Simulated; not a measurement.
# Na2Ge2Al2Ba2H2Cl2, PBE: a self-consistent calculation at fixed positions

Program: an electronic-structure code (development build), plane waves with its own PAW datasets. The cell is a stack of two films. It was generated, and needn't be a real material.

## Input

Lengths are in Å, energies in eV and positions fractional. Keys for the starting density, mixing and convergence are left out.

```yaml
crystal:
  lattice:
    - [7.089879, 0.009042, 0.025906]
    - [-0.005298, -4.205659, -0.009682]
    - [0.032377, 0.02065, 8.88423]
  atoms:
    - { symbol: Na, position: [0.173671, 0.704436, 0.145731] }
    - { symbol: Na, position: [0.944112, 0.139436, 0.330382] }
    - { symbol: Ge, position: [0.740124, 0.651444, 0.130925] }
    - { symbol: Ge, position: [0.328326, 0.18199, 0.359059] }
    - { symbol: Al, position: [0.604626, 0.654559, 0.346109] }
    - { symbol: Al, position: [0.569649, 0.162129, 0.121328] }
    - { symbol: Ba, position: [0.764173, 0.638333, 0.61611] }
    - { symbol: Ba, position: [0.26867, 0.108525, 0.819793] }
    - { symbol: H, position: [0.538551, 0.180869, 0.596188] }
    - { symbol: H, position: [0.540625, 0.609487, 0.848996] }
    - { symbol: Cl, position: [0.157219, 0.621696, 0.590946] }
    - { symbol: Cl, position: [0.893436, 0.18306, 0.808735] }
kpoints:
  mp_grid: { grid: [3, 4, 2], shift: [0.0, 0.5, 0.5] }
magnetization:
  spin_polarized: false
scf:
  occupations: { method: methfessel_paxton, width: 0.1783 }
  lower_state_search: "off"
hamiltonian:
  pseudopotentials: { kind: paw }
  xc: pbe
basis:
  ecutwfc: 420
```

## Result

- Free energy: -26729.6056 eV per cell, -2227.4671 eV per atom (its zero depends on the PAW datasets)
- Energy extrapolated to zero smearing: -26729.6049 eV per cell
- Valence electrons: 88
- k-points at the start of the run: 12
- Spin: not polarised

Electrons near each atom are the smooth valence density's integral over a sphere (radii in Å: Na 1.40, Ge 1.40, Al 1.40, Ba 1.40, H 0.66, Cl 1.28). The spheres may overlap, only waves up to 11 Å⁻¹ are summed, and the values aren't ionic charges.

| Atom | Electrons |
|---|---|
| Na 1 | 8.30 |
| Na 2 | 8.36 |
| Ge 3 | 13.23 |
| Ge 4 | 12.72 |
| Al 5 | 2.40 |
| Al 6 | 2.10 |
| Ba 7 | 7.53 |
| Ba 8 | 7.41 |
| H 9 | 0.60 |
| H 10 | 0.59 |
| Cl 11 | 6.28 |
| Cl 12 | 6.33 |

Long-wave Fourier components of the smooth valence density, as its integral over the cell times exp(-iG·r), in electrons:

| h k l | d, Å | Re | Im |
|---|---|---|---|
| 0 0 1 | 8.884 | -4.03 | -13.6 |
| 1 0 0 | 7.090 | 6.96 | -1.37 |
| 1 0 1 | 5.561 | -0.74 | 9.25 |
| 1 0 -1 | 5.522 | 0.42 | 4.61 |
| 0 0 2 | 4.442 | -14.6 | -3.88 |
| 0 1 0 | 4.206 | -0.52 | -0.23 |
| 0 1 -1 | 3.808 | -5.25 | 10.9 |
| 0 1 1 | 3.794 | -0.99 | 10.5 |
| 1 0 2 | 3.777 | 10.5 | -1.36 |
| 1 0 -2 | 3.752 | -19.2 | 3.61 |
| 1 -1 0 | 3.621 | 11.8 | -11.4 |
| 1 1 0 | 3.613 | -9.97 | -8.20 |
| 2 0 0 | 3.545 | -22.0 | 6.08 |
| 1 -1 1 | 3.362 | -6.23 | -7.75 |

This state isn't known to be the ground state.
